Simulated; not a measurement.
# Mg2Sb2, ωPBEh: a self-consistent calculation at fixed positions

Program: an electronic-structure code (development build), plane waves with its own PAW datasets. The cell is a known structure type with other elements put in, then strained and with its atoms displaced. It was generated, and needn't be a real material.

## Input

Lengths are in Å, energies in eV and positions fractional. Keys for the starting density, mixing and convergence are left out.

```yaml
crystal:
  lattice:
    - [4.263841, -0.091253, 0.171654]
    - [-2.210948, 4.148955, 0.011897]
    - [0.279599, 0.183802, 6.958125]
  atoms:
    - { symbol: Mg, position: [0.328433, 0.656575, 0.013114] }
    - { symbol: Mg, position: [0.652771, 0.311144, 0.504742] }
    - { symbol: Sb, position: [0.274502, 0.640783, 0.329407] }
    - { symbol: Sb, position: [0.656066, 0.334879, 0.858404] }
kpoints:
  mp_grid: { grid: [3, 3, 2], shift: [0, 0, 0] }
magnetization:
  spin_polarized: false
scf:
  occupations: { method: fermi_dirac, width: 0.0185 }
hamiltonian:
  pseudopotentials: { kind: paw }
  xc: wpbeh
basis:
  ecutwfc: 420
```

## Result

The hybrid ran on the mesh above. Its free energy and density were then corrected to a 5×5×3 mesh, by adding the change that a PBE run showed between the two meshes.

- Free energy: -16817.7035 eV per cell, -4204.4259 eV per atom (its zero depends on the PAW datasets)
- Valence electrons: 50
- k-points at the start of the run: 10
- Spin: not polarised

Electrons near each atom are the smooth valence density's integral over a sphere (radii in Å: Mg 1.40, Sb 1.40). The spheres may overlap, only waves up to 11 Å⁻¹ are summed, and the values aren't ionic charges.

| Atom | Electrons |
|---|---|
| Mg 1 | 9.37 |
| Mg 2 | 9.10 |
| Sb 3 | 13.32 |
| Sb 4 | 13.20 |

Long-wave Fourier components of the smooth valence density, as its integral over the cell times exp(-iG·r), in electrons:

| h k l | d, Å | Re | Im |
|---|---|---|---|
| 0 0 1 | 6.934 | 2.01 | -1.85 |
| 0 1 0 | 4.096 | -20.0 | -1.68 |
| 1 -1 0 | 3.842 | -19.7 | -1.29 |
| 1 0 0 | 3.707 | -15.4 | -2.11 |
| 0 1 1 | 3.611 | 13.0 | 5.98 |
| 0 0 2 | 3.467 | 7.36 | 16.2 |
| 0 1 -1 | 3.448 | -15.6 | 2.23 |
| 1 -1 1 | 3.433 | 15.2 | 6.38 |
| 1 0 1 | 3.407 | -17.6 | -5.67 |
| 1 -1 -1 | 3.293 | -12.7 | 1.18 |
| 1 0 -1 | 3.147 | 12.8 | -0.43 |
| 0 1 2 | 2.718 | -0.52 | -10.2 |
| 1 0 2 | 2.662 | -5.87 | -1.94 |
| 1 -1 2 | 2.640 | -0.52 | -8.48 |

This state isn't known to be the ground state.
